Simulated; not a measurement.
# K2Au2S2, r2SCAN: a self-consistent calculation at fixed positions

Program: an electronic-structure code (development build), plane waves with its own PAW datasets. The cell is strained, with displaced atoms. It was generated, and needn't be a real material.

## Input

Lengths are in Å, energies in eV and positions fractional. Keys for the starting density, mixing and convergence are left out.

```yaml
crystal:
  lattice:
    - [3.257025, 3.96447, 0.021841]
    - [3.243043, -3.953241, 0.033377]
    - [-0.05711, 0.009582, -6.70846]
  atoms:
    - { symbol: K, position: [0.366896, 0.610741, 0.766063] }
    - { symbol: K, position: [0.635746, 0.374853, 0.231901] }
    - { symbol: Au, position: [0.023834, 0.979236, 0.00403] }
    - { symbol: Au, position: [0.966092, 0.967094, 0.472838] }
    - { symbol: S, position: [0.761551, 0.195439, 0.746394] }
    - { symbol: S, position: [0.213669, 0.762473, 0.219936] }
kpoints:
  mp_grid: { grid: [4, 4, 3], shift: [0.0, 0.5, 0.0] }
magnetization:
  spin_polarized: false
scf:
  occupations: { method: fermi_dirac, width: 0.0905 }
  lower_state_search: "off"
hamiltonian:
  pseudopotentials: { kind: paw }
  xc: r2scan
basis:
  ecutwfc: 500
```

## Result

- Free energy: -31228.1719 eV per cell, -5204.6953 eV per atom (its zero depends on the PAW datasets)
- Energy extrapolated to zero smearing: -31228.1719 eV per cell
- Valence electrons: 68
- k-points at the start of the run: 24
- Spin: not polarised

Electrons near each atom are the smooth valence density's integral over a sphere (radii in Å: K 1.40, Au 1.40, S 1.32). The spheres may overlap, only waves up to 11 Å⁻¹ are summed, and the values aren't ionic charges.

| Atom | Electrons |
|---|---|
| K 1 | 7.82 |
| K 2 | 7.82 |
| Au 3 | 17.97 |
| Au 4 | 17.78 |
| S 5 | 5.24 |
| S 6 | 5.51 |

Long-wave Fourier components of the smooth valence density, as the integral over the cell of the density times exp(-iG·r), in electrons:

| h k l | d, Å | Re | Im |
|---|---|---|---|
| 0 0 1 | 6.708 | 2.74 | -3.20 |
| 1 0 0 | 5.032 | 23.3 | 1.21 |
| 0 1 0 | 5.015 | 22.9 | 5.08 |
| 1 0 -1 | 4.047 | -2.56 | -2.49 |
| 0 1 -1 | 4.046 | -0.21 | 1.82 |
| 1 0 1 | 4.004 | 1.83 | -9.28 |
| 0 1 1 | 3.988 | -1.01 | -2.47 |
| 1 -1 0 | 3.959 | 20.5 | -3.45 |
| 1 -1 1 | 3.414 | -14.2 | -5.84 |
| 1 -1 -1 | 3.405 | 12.4 | -2.05 |
| 0 0 2 | 3.354 | 7.92 | 2.20 |
| 1 1 0 | 3.250 | 40.1 | 6.44 |
| 1 1 -1 | 2.944 | 3.11 | -2.58 |
| 1 1 1 | 2.905 | 2.05 | -6.78 |

This state isn't known to be the ground state.
